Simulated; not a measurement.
# PdCoO2, PBE +U: a self-consistent calculation at fixed positions

Program: an electronic-structure code (development build), plane waves with its own PAW datasets. The cell matches entry 4515175 of the Crystallography Open Database, at 1.006 times its volume per atom.

## Input

Lengths are in Å, energies in eV and positions fractional. Keys for the starting density, mixing and convergence are left out.

```yaml
crystal:
  lattice:
    - [1.425239, 2.468585, 0.0]
    - [-1.425239, 2.468585, 0.0]
    - [0.0, -1.645723, 5.971478]
  atoms:
    - { symbol: Pd, position: [0.0, 0.0, 0.0], spin: 1.0 }
    - { symbol: Co, position: [0.5, 0.5, 0.5], spin: -3.0 }
    - { symbol: O, position: [0.11215, 0.11215, 0.33645] }
    - { symbol: O, position: [0.88785, 0.88785, 0.66355] }
kpoints:
  mp_grid: { grid: [7, 7, 3], shift: [0.0, 0.0, 0.5] }
magnetization:
  spin_polarized: true
scf:
  occupations: { method: gaussian, width: 0.05 }
hamiltonian:
  pseudopotentials: { kind: paw }
  xc: pbe
  hubbard:
    projectors: all-electron-ortho-atomic
    sites:
      - { species: Co, l: d, u_eff: 1.22 }
      - { species: Pd, l: d, u_eff: 3.03 }
    double_counting: amf
basis:
  ecutwfc: 420
```

## Result

- Free energy: -13233.0501 eV per cell, -3308.2625 eV per atom (its zero depends on the PAW datasets)
- Energy extrapolated to zero smearing: -13233.0491 eV per cell
- Valence electrons: 47
- k-points at the start of the run: 44
- Spin: collinear
- Total spin moment of the cell: about -0.2 μB

Electrons near each atom are the smooth valence density's integral over a sphere (radii in Å: Pd 1.40, Co 1.39, O 0.95). The spheres may overlap, only waves up to 11 Å⁻¹ are summed, and the values aren't ionic charges. The spin moments are the program's own, from other spheres that don't overlap.

| Atom | Electrons | Spin moment, μB |
|---|---|---|
| Pd 1 | 17.37 | -0.16 |
| Co 2 | 17.86 | -0.02 |
| O 3 | 5.73 | 0.00 |
| O 4 | 5.73 | 0.00 |

Long-wave Fourier components of the smooth valence density, as its integral over the cell times exp(-iG·r), in electrons:

| h k l | d, Å | Re | Im |
|---|---|---|---|
| 0 0 1 | 5.971 | -5.30 | 0.00 |
| 0 0 2 | 2.986 | 20.0 | 0.00 |
| 1 0 0 | 2.446 | 4.12 | 0.00 |
| 0 1 0 | 2.446 | 4.12 | 0.00 |
| 1 1 -1 | 2.446 | 4.12 | 0.00 |
| 1 0 -1 | 2.380 | 21.3 | 0.00 |
| 0 1 -1 | 2.380 | 21.3 | 0.00 |
| 1 1 0 | 2.380 | 21.3 | 0.00 |
| 1 0 1 | 2.162 | 12.2 | 0.00 |
| 0 1 1 | 2.162 | 12.2 | 0.00 |
| 1 1 -2 | 2.162 | 12.2 | 0.00 |
| 1 0 -2 | 2.033 | -7.76 | 0.00 |
| 0 1 -2 | 2.033 | -7.76 | 0.00 |
| 1 1 1 | 2.033 | -7.76 | 0.00 |

This state isn't known to be the ground state.
